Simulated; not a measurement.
# KNdS2, r2SCAN: a self-consistent calculation at fixed positions

Program: an electronic-structure code (development build), plane waves with its own PAW datasets. The cell is strained, with displaced atoms. It was generated, and needn't be a real material.

## Input

Lengths are in Å, energies in eV and positions fractional. Keys for the starting density, mixing and convergence are left out.

```yaml
crystal:
  lattice:
    - [4.162979, 0.001245, -0.001227]
    - [-2.080411, 3.610564, 0.006098]
    - [-2.083283, 1.214212, 7.300223]
  atoms:
    - { symbol: K, position: [0.975675, 0.980175, 0.986967] }
    - { symbol: Nd, position: [0.498722, 0.49939, 0.49828] }
    - { symbol: S, position: [0.247587, 0.761966, 0.698789] }
    - { symbol: S, position: [0.771427, 0.238992, 0.296604] }
kpoints:
  mp_grid: { grid: [5, 5, 3], shift: [0.5, 0.0, 0.5] }
magnetization:
  spin_polarized: false
scf:
  occupations: { method: fermi_dirac, width: 0.0622 }
  lower_state_search: standard
hamiltonian:
  pseudopotentials: { kind: paw }
  xc: r2scan
basis:
  ecutwfc: 500
```

## Result

- Free energy: -10704.8156 eV per cell, -2676.2039 eV per atom (its zero depends on the PAW datasets)
- Energy extrapolated to zero smearing: -10704.7301 eV per cell
- Valence electrons: 35
- k-points at the start of the run: 38
- Spin: not polarised

Electrons near each atom are the smooth valence density's integral over a sphere (radii in Å: K 1.40, Nd 1.40, S 1.32). The spheres may overlap, only waves up to 11 Å⁻¹ are summed, and the values aren't ionic charges.

| Atom | Electrons |
|---|---|
| K 1 | 7.84 |
| Nd 2 | 11.48 |
| S 3 | 5.41 |
| S 4 | 5.39 |

Long-wave Fourier components of the smooth valence density, as its integral over the cell times exp(-iG·r), in electrons:

| h k l | d, Å | Re | Im |
|---|---|---|---|
| 0 0 1 | 7.298 | -7.32 | 0.46 |
| 0 0 2 | 3.649 | 8.01 | 0.96 |
| 0 1 0 | 3.561 | -1.57 | 0.69 |
| 1 0 0 | 3.560 | -1.57 | 0.78 |
| 1 -1 -1 | 3.559 | -0.91 | -0.34 |
| 0 1 1 | 3.433 | 6.64 | 1.20 |
| 1 0 -1 | 3.425 | 6.76 | 0.86 |
| 1 -1 0 | 3.423 | 6.65 | 0.57 |
| 1 -1 -2 | 3.014 | 16.4 | -1.22 |
| 1 0 1 | 3.014 | 16.6 | 1.06 |
| 0 1 -1 | 3.010 | 16.7 | 0.09 |
| 0 1 2 | 2.790 | 0.98 | 1.25 |
| 1 0 -2 | 2.783 | 1.15 | -0.18 |
| 1 -1 1 | 2.781 | 0.78 | 0.33 |

This state isn't known to be the ground state.
